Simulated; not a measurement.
# Cr2GeO8Rb, a composed functional: a self-consistent calculation at fixed positions

Program: an electronic-structure code (development build), plane waves with its own PAW datasets. The cell is a known structure type with other elements put in, then strained and with its atoms displaced. It was generated, and needn't be a real material.

## Input

Lengths are in Å, energies in eV and positions fractional. Keys for the starting density, mixing and convergence are left out.

```yaml
crystal:
  lattice:
    - [5.828113, -0.107284, -0.157166]
    - [-3.006967, 4.888211, 0.109117]
    - [-0.205961, 0.046204, 7.310987]
  atoms:
    - { symbol: Cr, position: [0.384038, 0.716881, 0.212529] }
    - { symbol: Cr, position: [0.64185, 0.306172, 0.755547] }
    - { symbol: Ge, position: [0.002147, 0.051618, 0.993842] }
    - { symbol: O, position: [0.3245, 0.679502, 0.492987] }
    - { symbol: O, position: [0.675103, 0.286553, 0.499555] }
    - { symbol: Rb, position: [0.996513, 0.017768, 0.50759] }
    - { symbol: O, position: [0.137961, 0.249367, 0.163703] }
    - { symbol: O, position: [0.699913, 0.863254, 0.18912] }
    - { symbol: O, position: [0.143706, 0.874355, 0.195726] }
    - { symbol: O, position: [0.307169, 0.131318, 0.825123] }
    - { symbol: O, position: [0.853093, 0.701968, 0.859098] }
    - { symbol: O, position: [0.846595, 0.156328, 0.832233] }
kpoints:
  mp_grid: { grid: [4, 4, 3], shift: [0.0, 0.5, 0.0] }
magnetization:
  spin_polarized: false
scf:
  occupations: { method: fermi_dirac }
  lower_state_search: "off"
hamiltonian:
  pseudopotentials: { kind: paw }
  xc:
    exchange: { pbe: { weight: 1.0, kappa: 1.135, mu: 0.2144 } }
    correlation: lda
basis:
  ecutwfc: 420
```

## Result

- Free energy: -19050.0643 eV per cell, -1587.5054 eV per atom (its zero depends on the PAW datasets)
- Energy extrapolated to zero smearing: -19049.9328 eV per cell
- Valence electrons: 99
- k-points at the start of the run: 24
- Spin: not polarised

Electrons near each atom are the smooth valence density's integral over a sphere (radii in Å: Cr 1.40, Ge 1.40, O 0.95, Rb 1.40). The spheres may overlap, only waves up to 11 Å⁻¹ are summed, and the values aren't ionic charges.

| Atom | Electrons |
|---|---|
| Cr 1 | 14.17 |
| Cr 2 | 14.05 |
| Ge 3 | 14.84 |
| O 4 | 5.34 |
| O 5 | 5.40 |
| Rb 6 | 7.52 |
| O 7 | 5.84 |
| O 8 | 5.81 |
| O 9 | 5.49 |
| O 10 | 5.66 |
| O 11 | 5.54 |
| O 12 | 5.76 |

Long-wave Fourier components of the smooth valence density, as its integral over the cell times exp(-iG·r), in electrons:

| h k l | d, Å | Re | Im |
|---|---|---|---|
| 0 0 1 | 7.302 | 13.0 | -0.22 |
| 1 -1 0 | 5.068 | 8.33 | 3.80 |
| 1 0 0 | 4.905 | 7.10 | 1.68 |
| 0 1 0 | 4.832 | 19.8 | -5.10 |
| 1 -1 -1 | 4.272 | -8.56 | 4.91 |
| 1 0 -1 | 4.150 | 33.6 | -1.49 |
| 1 -1 1 | 4.063 | 38.6 | 0.84 |
| 0 1 1 | 4.050 | 38.2 | -4.01 |
| 0 1 -1 | 4.009 | -14.5 | 1.68 |
| 1 0 1 | 3.997 | -8.17 | 0.15 |
| 0 0 2 | 3.651 | -10.1 | -0.96 |
| 1 -1 -2 | 3.041 | 2.85 | 4.85 |
| 1 0 -2 | 2.987 | 26.5 | -3.56 |
| 0 1 2 | 2.929 | 13.8 | -3.04 |

This state isn't known to be the ground state.
